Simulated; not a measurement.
# Na6Ge6Al6, PBE: a self-consistent calculation at fixed positions

Program: an electronic-structure code (development build), plane waves with its own PAW datasets. The cell is a slab in vacuum. It was generated, and needn't be a real material.

## Input

Lengths are in Å, energies in eV and positions fractional. Keys for the starting density, mixing and convergence are left out.

```yaml
crystal:
  lattice:
    - [4.175948, 0.0, 0.0]
    - [-0.08469, 7.471717, 0.0]
    - [0.0, 0.0, 20.610783]
  atoms:
    - { symbol: Na, position: [0.275011, 0.675648, 0.149081] }
    - { symbol: Na, position: [0.176543, 0.63229, 0.350877] }
    - { symbol: Na, position: [0.058264, 0.666307, 0.545351] }
    - { symbol: Na, position: [0.668554, 0.40693, 0.036775] }
    - { symbol: Na, position: [0.718348, 0.321952, 0.262009] }
    - { symbol: Na, position: [0.589596, 0.409163, 0.438634] }
    - { symbol: Ge, position: [0.162449, 0.236483, 0.160252] }
    - { symbol: Ge, position: [0.261037, 0.206778, 0.36253] }
    - { symbol: Ge, position: [0.128365, 0.262846, 0.540483] }
    - { symbol: Ge, position: [0.690784, 0.775376, 0.055042] }
    - { symbol: Ge, position: [0.64898, 0.804274, 0.246373] }
    - { symbol: Ge, position: [0.653611, 0.835026, 0.450825] }
    - { symbol: Al, position: [0.235466, 0.989399, 0.058846] }
    - { symbol: Al, position: [0.093793, 0.003881, 0.245597] }
    - { symbol: Al, position: [0.153414, 0.073386, 0.434384] }
    - { symbol: Al, position: [0.66948, 0.037539, 0.15759] }
    - { symbol: Al, position: [0.735138, 0.000379, 0.348768] }
    - { symbol: Al, position: [0.625068, 0.010362, 0.551726] }
kpoints:
  mp_grid: { grid: [4, 3, 1], shift: [0.5, 0.5, 0.0] }
magnetization:
  spin_polarized: false
scf:
  occupations: { method: fermi_dirac }
  lower_state_search: "off"
hamiltonian:
  pseudopotentials: { kind: paw }
  xc: pbe
basis:
  ecutwfc: 420
```

## Result

- Free energy: -37908.2713 eV per cell, -2106.0151 eV per atom (its zero depends on the PAW datasets)
- Energy extrapolated to zero smearing: -37908.1826 eV per cell
- Valence electrons: 156
- k-points at the start of the run: 6
- Spin: not polarised

Electrons near each atom are the smooth valence density's integral over a sphere (radii in Å: Na 1.40, Ge 1.40, Al 1.40). The spheres may overlap, only waves up to 11 Å⁻¹ are summed, and the values aren't ionic charges.

| Atom | Electrons |
|---|---|
| Na 1 | 8.38 |
| Na 2 | 8.26 |
| Na 3 | 8.22 |
| Na 4 | 8.19 |
| Na 5 | 8.35 |
| Na 6 | 8.38 |
| Ge 7 | 13.03 |
| Ge 8 | 13.48 |
| Ge 9 | 12.73 |
| Ge 10 | 12.83 |
| Ge 11 | 13.10 |
| Ge 12 | 13.05 |
| Al 13 | 1.93 |
| Al 14 | 2.29 |
| Al 15 | 3.00 |
| Al 16 | 2.23 |
| Al 17 | 2.31 |
| Al 18 | 1.87 |

Long-wave Fourier components of the smooth valence density, as its integral over the cell times exp(-iG·r), in electrons:

| h k l | d, Å | Re | Im |
|---|---|---|---|
| 0 0 1 | 20.611 | -26.4 | -76.7 |
| 0 0 2 | 10.305 | 20.6 | -9.56 |
| 0 1 0 | 7.472 | -0.83 | 0.45 |
| 0 1 1 | 7.024 | -0.87 | 7.24 |
| 0 1 -1 | 7.024 | -2.37 | 14.1 |
| 0 0 3 | 6.870 | -15.1 | -13.1 |
| 0 1 2 | 6.049 | -2.52 | 6.80 |
| 0 1 -2 | 6.049 | -10.4 | 2.56 |
| 0 0 4 | 5.153 | 7.93 | -13.1 |
| 0 1 3 | 5.057 | 3.39 | 2.91 |
| 0 1 -3 | 5.057 | -10.3 | 0.59 |
| 0 1 4 | 4.242 | 1.41 | 19.5 |
| 0 1 -4 | 4.242 | -1.08 | 4.21 |
| 1 0 0 | 4.176 | -6.38 | 1.13 |

This state isn't known to be the ground state.
